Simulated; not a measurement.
# Ag4N4Mn12, PBE: a self-consistent calculation at fixed positions

Program: an electronic-structure code (development build), plane waves with its own PAW datasets. The cell is a slab in vacuum. It was generated, and needn't be a real material.

## Input

Lengths are in Å, energies in eV and positions fractional. Keys for the starting density, mixing and convergence are left out.

```yaml
crystal:
  lattice:
    - [4.052383, 0.0, 0.0]
    - [-0.017773, -3.999428, 0.0]
    - [0.0, 0.0, 27.819924]
  atoms:
    - { symbol: Ag, position: [0.00264, 0.96603, 0.034511] }
    - { symbol: Ag, position: [0.027831, 0.093723, 0.186514] }
    - { symbol: Ag, position: [0.023684, 0.983754, 0.330492] }
    - { symbol: Ag, position: [0.00748, 0.03559, 0.468611] }
    - { symbol: "N", position: [0.462483, 0.477549, 0.114304] }
    - { symbol: "N", position: [0.485353, 0.565428, 0.24599] }
    - { symbol: "N", position: [0.499084, 0.47808, 0.403729] }
    - { symbol: "N", position: [0.487359, 0.570697, 0.539744] }
    - { symbol: Mn, position: [0.03344, 0.487103, 0.108488] }
    - { symbol: Mn, position: [0.031156, 0.509944, 0.247545] }
    - { symbol: Mn, position: [0.013541, 0.552548, 0.394375] }
    - { symbol: Mn, position: [0.018075, 0.493288, 0.544925] }
    - { symbol: Mn, position: [0.499635, 0.526335, 0.028506] }
    - { symbol: Mn, position: [0.518272, 0.504387, 0.181937] }
    - { symbol: Mn, position: [0.522396, 0.506804, 0.317737] }
    - { symbol: Mn, position: [0.546653, 0.551174, 0.461938] }
    - { symbol: Mn, position: [0.52149, 0.991946, 0.11008] }
    - { symbol: Mn, position: [0.497045, 0.010461, 0.260804] }
    - { symbol: Mn, position: [0.51292, 0.046371, 0.408231] }
    - { symbol: Mn, position: [0.476906, 0.032183, 0.54177] }
kpoints:
  mp_grid: { grid: [5, 5, 1], shift: [0.5, 0.5, 0.0] }
magnetization:
  spin_polarized: false
scf:
  occupations: { method: fermi_dirac }
  lower_state_search: "off"
hamiltonian:
  pseudopotentials: { kind: paw }
  xc: pbe
basis:
  ecutwfc: 420
```

## Result

- Free energy: -78670.1850 eV per cell, -3933.5092 eV per atom (its zero depends on the PAW datasets)
- Energy extrapolated to zero smearing: -78669.4486 eV per cell
- Valence electrons: 276
- k-points at the start of the run: 13
- Spin: not polarised

Electrons near each atom are the smooth valence density's integral over a sphere (radii in Å: Ag 1.40, N 1.02, Mn 1.40). The spheres may overlap, only waves up to 11 Å⁻¹ are summed, and the values aren't ionic charges.

| Atom | Electrons |
|---|---|
| Ag 1 | 18.04 |
| Ag 2 | 18.28 |
| Ag 3 | 18.18 |
| Ag 4 | 18.21 |
| N 5 | 5.07 |
| N 6 | 5.18 |
| N 7 | 5.29 |
| N 8 | 4.88 |
| Mn 9 | 14.86 |
| Mn 10 | 14.87 |
| Mn 11 | 14.64 |
| Mn 12 | 14.42 |
| Mn 13 | 13.96 |
| Mn 14 | 15.20 |
| Mn 15 | 14.48 |
| Mn 16 | 15.36 |
| Mn 17 | 14.56 |
| Mn 18 | 14.85 |
| Mn 19 | 15.12 |
| Mn 20 | 14.60 |

Long-wave Fourier components of the smooth valence density, as its integral over the cell times exp(-iG·r), in electrons:

| h k l | d, Å | Re | Im |
|---|---|---|---|
| 0 0 1 | 27.820 | -37.4 | -143 |
| 0 0 2 | 13.910 | 31.6 | -14.3 |
| 0 0 3 | 9.273 | -26.0 | -25.9 |
| 0 0 4 | 6.955 | 22.3 | -19.9 |
| 0 0 5 | 5.564 | -1.42 | -8.84 |
| 0 0 6 | 4.637 | -3.20 | -24.8 |
| 1 0 0 | 4.052 | -3.85 | -7.58 |
| 1 0 1 | 4.010 | -0.63 | 0.28 |
| 1 0 -1 | 4.010 | 7.84 | -2.57 |
| 0 1 0 | 3.999 | -5.68 | -0.99 |
| 0 0 7 | 3.974 | 17.8 | 0.98 |
| 0 1 1 | 3.959 | -3.65 | 5.51 |
| 0 1 -1 | 3.959 | 1.84 | -2.71 |
| 1 0 2 | 3.891 | -4.90 | 4.03 |

This state isn't known to be the ground state.
